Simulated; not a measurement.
# GdHg2O4I, r2SCAN +U: a self-consistent calculation at fixed positions

Program: an electronic-structure code (development build), plane waves with its own PAW datasets. The cell is a known structure type with other elements put in, at an estimated volume. It was generated, and needn't be a real material.

## Input

Lengths are in Å, energies in eV and positions fractional. Keys for the starting density, mixing and convergence are left out.

```yaml
crystal:
  lattice:
    - [3.862792, 0.0, 0.0]
    - [0.0, 3.862792, 0.0]
    - [0.0, 0.0, 9.424517]
  atoms:
    - { symbol: Gd, position: [0.0, 0.0, 0.0] }
    - { symbol: Hg, position: [0.5, 0.5, 0.7396] }
    - { symbol: Hg, position: [0.5, 0.5, 0.2604] }
    - { symbol: O, position: [0.5, 0.0, 0.856] }
    - { symbol: O, position: [0.0, 0.5, 0.856] }
    - { symbol: O, position: [0.5, 0.0, 0.144] }
    - { symbol: O, position: [0.0, 0.5, 0.144] }
    - { symbol: I, position: [0.0, 0.0, 0.5] }
kpoints:
  mp_grid: { grid: [5, 5, 2], shift: [0.0, 0.0, 0.5] }
magnetization:
  spin_polarized: false
scf:
  occupations: { method: fermi_dirac, width: 0.0829 }
hamiltonian:
  pseudopotentials: { kind: paw }
  xc: r2scan
  hubbard:
    projectors: all-electron-ortho-atomic
    sites: [{ species: Hg, l: d, u_eff: 9.86 }]
basis:
  ecutwfc: 500
```

## Result

- Free energy: -46793.0238 eV per cell, -5849.1280 eV per atom (its zero depends on the PAW datasets)
- Energy extrapolated to zero smearing: -46792.9771 eV per cell
- Valence electrons: 99
- k-points at the start of the run: 25 (the crystal's symmetry wasn't imposed)
- Spin: not polarised

Electrons near each atom are the smooth valence density's integral over a sphere (radii in Å: Gd 1.40, Hg 1.40, O 0.95, I 1.40). The spheres may overlap, only waves up to 11 Å⁻¹ are summed, and the values aren't ionic charges.

| Atom | Electrons |
|---|---|
| Gd 1 | 15.78 |
| Hg 2 | 18.55 |
| Hg 3 | 18.55 |
| O 4 | 5.61 |
| O 5 | 5.61 |
| O 6 | 5.61 |
| O 7 | 5.61 |
| I 8 | 15.00 |

Eigenvalues of the Hubbard occupation matrices (for one spin):

- Hg 2 5d: 0.99 1.00 1.00 1.00 1.00
- Hg 3 5d: 0.99 1.00 1.00 1.00 1.00

Long-wave Fourier components of the smooth valence density, as its integral over the cell times exp(-iG·r), in electrons:

| h k l | d, Å | Re | Im |
|---|---|---|---|
| 0 0 1 | 9.425 | 12.8 | 0.00 |
| 0 0 2 | 4.712 | -10.0 | 0.00 |
| 0 1 0 | 3.863 | -4.84 | 0.00 |
| 1 0 0 | 3.863 | -4.84 | 0.00 |
| 0 1 1 | 3.574 | 2.22 | 0.00 |
| 0 1 -1 | 3.574 | 2.22 | 0.00 |
| 1 0 1 | 3.574 | 2.22 | 0.00 |
| 1 0 -1 | 3.574 | 2.22 | 0.00 |
| 0 0 3 | 3.142 | -11.4 | 0.00 |
| 0 1 2 | 2.987 | 45.1 | 0.00 |
| 0 1 -2 | 2.987 | 45.1 | 0.00 |
| 1 0 2 | 2.987 | 45.1 | 0.00 |
| 1 0 -2 | 2.987 | 45.1 | 0.00 |
| 1 1 0 | 2.731 | 25.0 | 0.00 |

This state isn't known to be the ground state.
